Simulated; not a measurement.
# InCs2Cl6Mg, PBE: a self-consistent calculation at fixed positions

Program: an electronic-structure code (development build), plane waves with its own PAW datasets. The cell is a known structure type with other elements put in, at an estimated volume. It was generated, and needn't be a real material.

## Input

Lengths are in Å, energies in eV and positions fractional. Keys for the starting density, mixing and convergence are left out.

```yaml
crystal:
  lattice:
    - [0.0, 5.211528, 5.211528]
    - [5.211528, 0.0, 5.211528]
    - [5.211528, 5.211528, 0.0]
  atoms:
    - { symbol: In, position: [0.5, 0.5, 0.5] }
    - { symbol: Cs, position: [0.25, 0.25, 0.25] }
    - { symbol: Cs, position: [0.75, 0.75, 0.75] }
    - { symbol: Cl, position: [0.73859, 0.26141, 0.26141] }
    - { symbol: Cl, position: [0.26141, 0.73859, 0.26141] }
    - { symbol: Cl, position: [0.26141, 0.73859, 0.73859] }
    - { symbol: Cl, position: [0.73859, 0.26141, 0.73859] }
    - { symbol: Cl, position: [0.26141, 0.26141, 0.73859] }
    - { symbol: Cl, position: [0.73859, 0.73859, 0.26141] }
    - { symbol: Mg, position: [0.0, 0.0, 0.0] }
kpoints:
  mp_grid: { grid: [3, 3, 3], shift: [0.0, 0.0, 0.0] }
magnetization:
  spin_polarized: false
scf:
  occupations: { method: fermi_dirac }
  lower_state_search: "off"
hamiltonian:
  pseudopotentials: { kind: paw }
  xc: pbe
basis:
  ecutwfc: 420
```

## Result

- Free energy: -25355.3480 eV per cell, -2535.5348 eV per atom (its zero depends on the PAW datasets)
- Energy extrapolated to zero smearing: -25355.3333 eV per cell
- Valence electrons: 83
- k-points at the start of the run: 4
- Spin: not polarised

Electrons near each atom are the smooth valence density's integral over a sphere (radii in Å: In 1.40, Cs 1.40, Cl 1.28, Mg 1.40). The spheres may overlap, only waves up to 11 Å⁻¹ are summed, and the values aren't ionic charges.

| Atom | Electrons |
|---|---|
| In 1 | 11.60 |
| Cs 2 | 6.68 |
| Cs 3 | 6.68 |
| Cl 4 | 6.26 |
| Cl 5 | 6.26 |
| Cl 6 | 6.26 |
| Cl 7 | 6.26 |
| Cl 8 | 6.26 |
| Cl 9 | 6.26 |
| Mg 10 | 8.70 |

Long-wave Fourier components of the smooth valence density, as its integral over the cell times exp(-iG·r), in electrons:

| h k l | d, Å | Re | Im |
|---|---|---|---|
| 0 0 1 | 6.018 | -4.75 | 0.00 |
| 0 1 0 | 6.018 | -4.75 | 0.00 |
| 1 0 0 | 6.018 | -4.75 | 0.00 |
| 1 1 1 | 6.018 | -4.75 | 0.00 |
| 0 1 1 | 5.212 | 18.3 | 0.00 |
| 1 0 1 | 5.212 | 18.3 | 0.00 |
| 1 1 0 | 5.212 | 18.3 | 0.00 |
| 1 2 1 | 3.685 | 15.9 | 0.00 |
| 2 1 1 | 3.685 | 15.9 | 0.00 |
| 0 1 -1 | 3.685 | 15.9 | 0.00 |
| 1 0 -1 | 3.685 | 15.9 | 0.00 |
| 1 1 2 | 3.685 | 15.9 | 0.00 |
| 1 -1 0 | 3.685 | 15.9 | 0.00 |
| 0 1 2 | 3.143 | -0.12 | 0.00 |

This state isn't known to be the ground state.
